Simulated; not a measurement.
# TmS2Tl, PBE: a self-consistent calculation at fixed positions

Program: an electronic-structure code (development build), plane waves with its own PAW datasets. The cell is a known structure type with other elements put in, then strained and with its atoms displaced. It was generated, and needn't be a real material.

## Input

Lengths are in Å, energies in eV and positions fractional. Keys for the starting density, mixing and convergence are left out.

```yaml
crystal:
  lattice:
    - [1.908225, 3.328659, 0.038218]
    - [-1.960671, 3.358938, 0.076129]
    - [-2.014981, 1.254754, 7.208195]
  atoms:
    - { symbol: Tm, position: [0.527829, 0.995512, 0.504438] }
    - { symbol: S, position: [0.180531, 0.576887, 0.687342] }
    - { symbol: S, position: [0.76355, 0.503786, 0.301675] }
    - { symbol: Tl, position: [0.978355, 0.005289, 0.999287] }
kpoints:
  mp_grid: { grid: [6, 6, 3], shift: [0.5, 0.0, 0.0] }
magnetization:
  spin_polarized: false
scf:
  occupations: { method: fermi_dirac }
  lower_state_search: "off"
hamiltonian:
  pseudopotentials: { kind: paw }
  xc: pbe
basis:
  ecutwfc: 420
```

## Result

- Free energy: -26164.2303 eV per cell, -6541.0576 eV per atom (its zero depends on the PAW datasets)
- Energy extrapolated to zero smearing: -26164.0415 eV per cell
- Valence electrons: 48
- k-points at the start of the run: 54
- Spin: not polarised

Electrons near each atom are the smooth valence density's integral over a sphere (radii in Å: Tm 1.40, S 1.32, Tl 1.40). The spheres may overlap, only waves up to 11 Å⁻¹ are summed, and the values aren't ionic charges.

| Atom | Electrons |
|---|---|
| Tm 1 | 21.08 |
| S 2 | 5.47 |
| S 3 | 5.39 |
| Tl 4 | 11.18 |

Long-wave Fourier components of the smooth valence density, as the integral over the cell of the density times exp(-iG·r), in electrons:

| h k l | d, Å | Re | Im |
|---|---|---|---|
| 0 0 1 | 7.166 | -13.4 | 0.51 |
| 0 0 2 | 3.583 | 20.2 | -1.25 |
| 0 1 1 | 3.347 | -8.16 | -0.44 |
| 1 0 0 | 3.287 | -7.14 | 4.19 |
| 1 1 0 | 3.285 | -8.98 | 3.21 |
| 1 1 1 | 3.223 | 18.0 | -1.83 |
| 0 1 0 | 3.185 | 18.1 | 1.67 |
| 1 0 -1 | 3.177 | 17.6 | -2.27 |
| 0 1 2 | 2.900 | 26.5 | -1.40 |
| 1 0 1 | 2.829 | 25.1 | -1.31 |
| 1 1 -1 | 2.795 | 25.8 | -1.67 |
| 1 1 2 | 2.684 | -5.39 | 3.61 |
| 1 0 -2 | 2.630 | -6.69 | 2.70 |
| 0 1 -1 | 2.609 | -6.35 | -1.71 |

This state isn't known to be the ground state. Spin polarisation was switched off, and a magnetic state may lie much lower.
